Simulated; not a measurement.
# Er4Cr2In2, PBE: a self-consistent calculation at fixed positions

Program: an electronic-structure code (development build), plane waves with its own PAW datasets. The cell is a known structure type with other elements put in, at an estimated volume. It was generated, and needn't be a real material.

## Input

Lengths are in Å, energies in eV and positions fractional. Keys for the starting density, mixing and convergence are left out.

```yaml
crystal:
  lattice:
    - [3.46279852, 0.0, 0.0]
    - [0.0, 6.92559704, 0.0]
    - [0.0, 0.0, 7.5414047]
  atoms:
    - { symbol: Er, position: [0.5, 0.25, 0.21628] }
    - { symbol: Er, position: [0.5, 0.75, 0.21628] }
    - { symbol: Er, position: [0.5, 0.25, 0.78372] }
    - { symbol: Er, position: [0.5, 0.75, 0.78372] }
    - { symbol: Cr, position: [0.0, 0.0, 0.0] }
    - { symbol: Cr, position: [0.0, 0.5, 0.0] }
    - { symbol: In, position: [0.0, 0.0, 0.5] }
    - { symbol: In, position: [0.0, 0.5, 0.5] }
kpoints:
  mp_grid: { grid: [5, 3, 3], shift: [0.5, 0.5, 0.0] }
magnetization:
  spin_polarized: true
scf:
  occupations: { method: fermi_dirac }
hamiltonian:
  pseudopotentials: { kind: paw }
  xc: pbe
basis:
  ecutwfc: 420
```

## Result

- Free energy: -66299.9591 eV per cell, -8287.4949 eV per atom (its zero depends on the PAW datasets)
- Energy extrapolated to zero smearing: -66299.6901 eV per cell
- Valence electrons: 142
- k-points at the start of the run: 12
- Spin: collinear
- Total spin moment of the cell: about 16.4 μB

Electrons near each atom are the smooth valence density's integral over a sphere (radii in Å: Er 1.40, Cr 1.40, In 1.40). The spheres may overlap, only waves up to 11 Å⁻¹ are summed, and the values aren't ionic charges. The spin moments are the program's own, from other spheres that don't overlap.

| Atom | Electrons | Spin moment, μB |
|---|---|---|
| Er 1 | 20.04 | 2.59 |
| Er 2 | 20.04 | 2.59 |
| Er 3 | 20.04 | 2.59 |
| Er 4 | 20.04 | 2.59 |
| Cr 5 | 13.18 | 2.84 |
| Cr 6 | 13.18 | 2.84 |
| In 7 | 11.53 | -0.01 |
| In 8 | 11.53 | -0.01 |

Long-wave Fourier components of the smooth valence density, as its integral over the cell times exp(-iG·r), in electrons:

| h k l | d, Å | Re | Im |
|---|---|---|---|
| 0 0 1 | 7.541 | 19.6 | 0.00 |
| 0 0 2 | 3.771 | -20.5 | 0.00 |
| 0 2 0 | 3.463 | -25.5 | 0.00 |
| 1 0 0 | 3.463 | -25.5 | 0.00 |
| 0 2 1 | 3.147 | -9.03 | 0.00 |
| 0 2 -1 | 3.147 | -9.03 | 0.00 |
| 1 0 1 | 3.147 | -9.01 | 0.00 |
| 1 0 -1 | 3.147 | -9.01 | 0.00 |
| 0 2 2 | 2.550 | 76.2 | 0.00 |
| 0 2 -2 | 2.550 | 76.2 | 0.00 |
| 1 0 2 | 2.550 | 76.2 | 0.00 |
| 1 0 -2 | 2.550 | 76.2 | 0.00 |
| 0 0 3 | 2.514 | -26.4 | 0.00 |
| 1 2 0 | 2.449 | 78.0 | 0.00 |

This state isn't known to be the ground state. An open f shell has many self-consistent states, and a run often ends in a higher one.
